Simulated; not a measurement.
# PbSnS4Li2, a composed functional: a self-consistent calculation at fixed positions

Program: an electronic-structure code (development build), plane waves with its own PAW datasets. The cell is a known structure type with other elements put in, then strained and with its atoms displaced. It was generated, and needn't be a real material.

## Input

Lengths are in Å, energies in eV and positions fractional. Keys for the starting density, mixing and convergence are left out.

```yaml
crystal:
  lattice:
    - [-3.217425, 3.296266, 4.003925]
    - [3.151969, -3.218252, 3.883341]
    - [3.359738, 3.360565, -3.938355]
  atoms:
    - { symbol: Pb, position: [0.990016, 0.978697, 0.969139] }
    - { symbol: Sn, position: [0.503039, 0.486772, 0.001213] }
    - { symbol: S, position: [0.471366, 0.469252, 0.603712] }
    - { symbol: S, position: [0.529336, 0.145837, 0.987828] }
    - { symbol: S, position: [0.844369, 0.870427, 0.404375] }
    - { symbol: S, position: [0.152936, 0.527034, 0.994222] }
    - { symbol: Li, position: [0.736472, 0.228881, 0.482794] }
    - { symbol: Li, position: [0.249595, 0.745978, 0.489816] }
kpoints:
  mp_grid: { grid: [4, 4, 4], shift: [0.0, 0.0, 0.5] }
magnetization:
  spin_polarized: false
scf:
  occupations: { method: gaussian, width: 0.0172 }
  lower_state_search: "off"
hamiltonian:
  pseudopotentials: { kind: paw }
  xc: { exchange: { rpw86: 0.89, slater: 0.11 }, correlation: pbesol }
total_charge: -1
basis:
  ecutwfc: 420
```

## Result

- Free energy: -22064.7873 eV per cell, -2758.0984 eV per atom (its zero depends on the PAW datasets)
- Energy extrapolated to zero smearing: -22064.7868 eV per cell
- Valence electrons: 59
- k-points at the start of the run: 32
- Spin: not polarised

Electrons near each atom are the smooth valence density's integral over a sphere (radii in Å: Pb 1.40, Sn 1.40, S 1.32, Li 1.40). The spheres may overlap, only waves up to 11 Å⁻¹ are summed, and the values aren't ionic charges.

| Atom | Electrons |
|---|---|
| Pb 1 | 11.96 |
| Sn 2 | 13.17 |
| S 3 | 5.47 |
| S 4 | 5.77 |
| S 5 | 5.51 |
| S 6 | 5.59 |
| Li 7 | 2.91 |
| Li 8 | 2.76 |

Long-wave Fourier components of the smooth valence density, as its integral over the cell times exp(-iG·r), in electrons:

| h k l | d, Å | Re | Im |
|---|---|---|---|
| 1 0 0 | 5.136 | -4.32 | 0.95 |
| 1 0 -1 | 5.062 | -3.34 | -2.26 |
| 0 1 -1 | 5.034 | -3.77 | -2.06 |
| 0 1 0 | 4.976 | -3.10 | 0.11 |
| 0 0 1 | 4.755 | 18.3 | 2.22 |
| 1 -1 0 | 4.553 | 18.7 | -0.80 |
| 1 1 -1 | 3.943 | 8.59 | 0.80 |
| 1 -1 1 | 3.326 | 11.5 | -0.16 |
| 1 -1 -1 | 3.253 | 10.4 | -3.54 |
| 1 1 0 | 3.038 | 18.8 | 11.2 |
| 1 1 -2 | 3.033 | 19.5 | 8.57 |
| 2 0 -1 | 3.020 | 18.8 | -9.48 |
| 0 2 -1 | 2.943 | 17.7 | -5.77 |
| 1 0 1 | 2.826 | 0.51 | -3.31 |

This state isn't known to be the ground state.
